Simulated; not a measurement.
# C2Cl2Ti2, a composed functional: a self-consistent calculation at fixed positions

Program: an electronic-structure code (development build), plane waves with its own PAW datasets. The cell is a known structure type with other elements put in, then strained and with its atoms displaced. It was generated, and needn't be a real material.

## Input

Lengths are in Å, energies in eV and positions fractional. Keys for the starting density, mixing and convergence are left out.

```yaml
crystal:
  lattice:
    - [3.648701, -0.007908, 0.002221]
    - [-0.007021, 3.242895, 0.009974]
    - [0.00472, 0.023874, 7.766155]
  atoms:
    - { symbol: C, position: [0.748577, 0.759504, 0.940514] }
    - { symbol: C, position: [0.247026, 0.250759, 0.059122] }
    - { symbol: Cl, position: [0.246885, 0.260332, 0.673888] }
    - { symbol: Cl, position: [0.742097, 0.744712, 0.334817] }
    - { symbol: Ti, position: [0.245141, 0.747611, 0.883267], spin: 1.0 }
    - { symbol: Ti, position: [0.746525, 0.238911, 0.118975], spin: 1.0 }
kpoints:
  mp_grid: { grid: [5, 6, 3], shift: [0, 0, 0] }
magnetization:
  spin_polarized: true
scf:
  occupations: { method: fermi_dirac }
hamiltonian:
  pseudopotentials: { kind: paw }
  xc:
    exchange: pbe
    correlation: pbe
    exx: { coeff: 0.361, omega: 0.278 }
basis:
  ecutwfc: 420
```

## Result

- Free energy: -7662.6994 eV per cell, -1277.1166 eV per atom (its zero depends on the PAW datasets)
- Energy extrapolated to zero smearing: -7662.6970 eV per cell
- Valence electrons: 46
- k-points at the start of the run: 46
- Spin: collinear, with every site's spin moment under 0.01 μB

Electrons near each atom are the smooth valence density's integral over a sphere (radii in Å: C 1.06, Cl 1.28, Ti 1.40). The spheres may overlap, only waves up to 11 Å⁻¹ are summed, and the values aren't ionic charges.

| Atom | Electrons |
|---|---|
| C 1 | 3.98 |
| C 2 | 3.99 |
| Cl 3 | 6.37 |
| Cl 4 | 6.35 |
| Ti 5 | 11.99 |
| Ti 6 | 11.90 |

Long-wave Fourier components of the smooth valence density, as its integral over the cell times exp(-iG·r), in electrons:

| h k l | d, Å | Re | Im |
|---|---|---|---|
| 0 0 1 | 7.766 | 16.9 | 0.06 |
| 0 0 2 | 3.883 | 1.05 | 0.27 |
| 1 0 0 | 3.649 | -0.03 | -0.01 |
| 1 0 1 | 3.304 | 15.5 | 0.22 |
| 1 0 -1 | 3.301 | -15.2 | -0.75 |
| 0 1 0 | 3.243 | 0.18 | 0.02 |
| 0 1 1 | 2.999 | -4.63 | -0.57 |
| 0 1 -1 | 2.986 | 5.78 | 0.37 |
| 1 0 2 | 2.661 | 5.38 | 0.21 |
| 1 0 -2 | 2.657 | -5.25 | -0.05 |
| 0 0 3 | 2.589 | -0.42 | -0.29 |
| 0 1 2 | 2.497 | -18.9 | 0.02 |
| 0 1 -2 | 2.482 | 19.3 | 0.77 |
| 1 -1 0 | 2.429 | -3.45 | 0.61 |

This state isn't known to be the ground state.
